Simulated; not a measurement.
# CdCrF6, r2SCAN: a self-consistent calculation at fixed positions

Program: an electronic-structure code (development build), plane waves with its own PAW datasets. The cell matches entry 1525283 of the Crystallography Open Database, at 0.964 times its volume per atom.

## Input

Lengths are in Å, energies in eV and positions fractional. Keys for the starting density, mixing and convergence are left out.

```yaml
crystal:
  lattice:
    - [2.53854003, 1.46562658, 4.63423818]
    - [-2.53854003, 1.46562658, 4.63423818]
    - [0.0, -2.93125316, 4.63423818]
  atoms:
    - { symbol: Cd, position: [0.5, 0.5, 0.5] }
    - { symbol: Cr, position: [0.0, 0.0, 0.0] }
    - { symbol: F, position: [0.22, 0.63, 0.925] }
    - { symbol: F, position: [0.925, 0.22, 0.63] }
    - { symbol: F, position: [0.63, 0.925, 0.22] }
    - { symbol: F, position: [0.78, 0.37, 0.075] }
    - { symbol: F, position: [0.075, 0.78, 0.37] }
    - { symbol: F, position: [0.37, 0.075, 0.78] }
kpoints:
  mp_grid: { grid: [4, 4, 4], shift: [0.5, 0.5, 0.5] }
magnetization:
  spin_polarized: true
scf:
  occupations: { method: cold, width: 0.0168 }
hamiltonian:
  pseudopotentials: { kind: paw }
  xc: r2scan
basis:
  ecutwfc: 500
```

## Result

- Free energy: -16513.2633 eV per cell, -2064.1579 eV per atom (its zero depends on the PAW datasets)
- Energy extrapolated to zero smearing: -16513.2633 eV per cell
- Valence electrons: 76
- k-points at the start of the run: 32 (the crystal's symmetry wasn't imposed)
- Spin: collinear
- Total spin moment of the cell: about 2.0 μB

Electrons near each atom are the smooth valence density's integral over a sphere (radii in Å: Cd 1.40, Cr 1.40, F 0.96). The spheres may overlap, only waves up to 11 Å⁻¹ are summed, and the values aren't ionic charges. The spin moments are the program's own, from other spheres that don't overlap.

| Atom | Electrons | Spin moment, μB |
|---|---|---|
| Cd 1 | 18.61 | 0.00 |
| Cr 2 | 15.18 | 1.62 |
| F 3 | 6.75 | 0.01 |
| F 4 | 6.75 | 0.01 |
| F 5 | 6.75 | 0.01 |
| F 6 | 6.75 | 0.01 |
| F 7 | 6.75 | 0.01 |
| F 8 | 6.75 | 0.01 |

Long-wave Fourier components of the smooth valence density, as its integral over the cell times exp(-iG·r), in electrons:

| h k l | d, Å | Re | Im |
|---|---|---|---|
| 1 1 1 | 4.634 | 0.77 | 0.00 |
| 1 0 0 | 4.192 | -0.20 | 0.00 |
| 0 1 0 | 4.192 | -0.20 | 0.00 |
| 0 0 1 | 4.192 | -0.20 | 0.00 |
| 1 0 1 | 3.716 | 28.3 | 0.00 |
| 0 1 1 | 3.716 | 28.3 | 0.00 |
| 1 1 0 | 3.716 | 28.3 | 0.00 |
| 1 2 1 | 2.727 | 19.7 | 0.00 |
| 2 1 1 | 2.727 | 19.7 | 0.00 |
| 1 1 2 | 2.727 | 19.7 | 0.00 |
| 1 -1 0 | 2.538 | 6.17 | 0.00 |
| 0 1 -1 | 2.538 | 6.17 | 0.00 |
| 1 0 -1 | 2.538 | 6.17 | 0.00 |
| 1 2 2 | 2.350 | -6.46 | 0.00 |

This state isn't known to be the ground state.
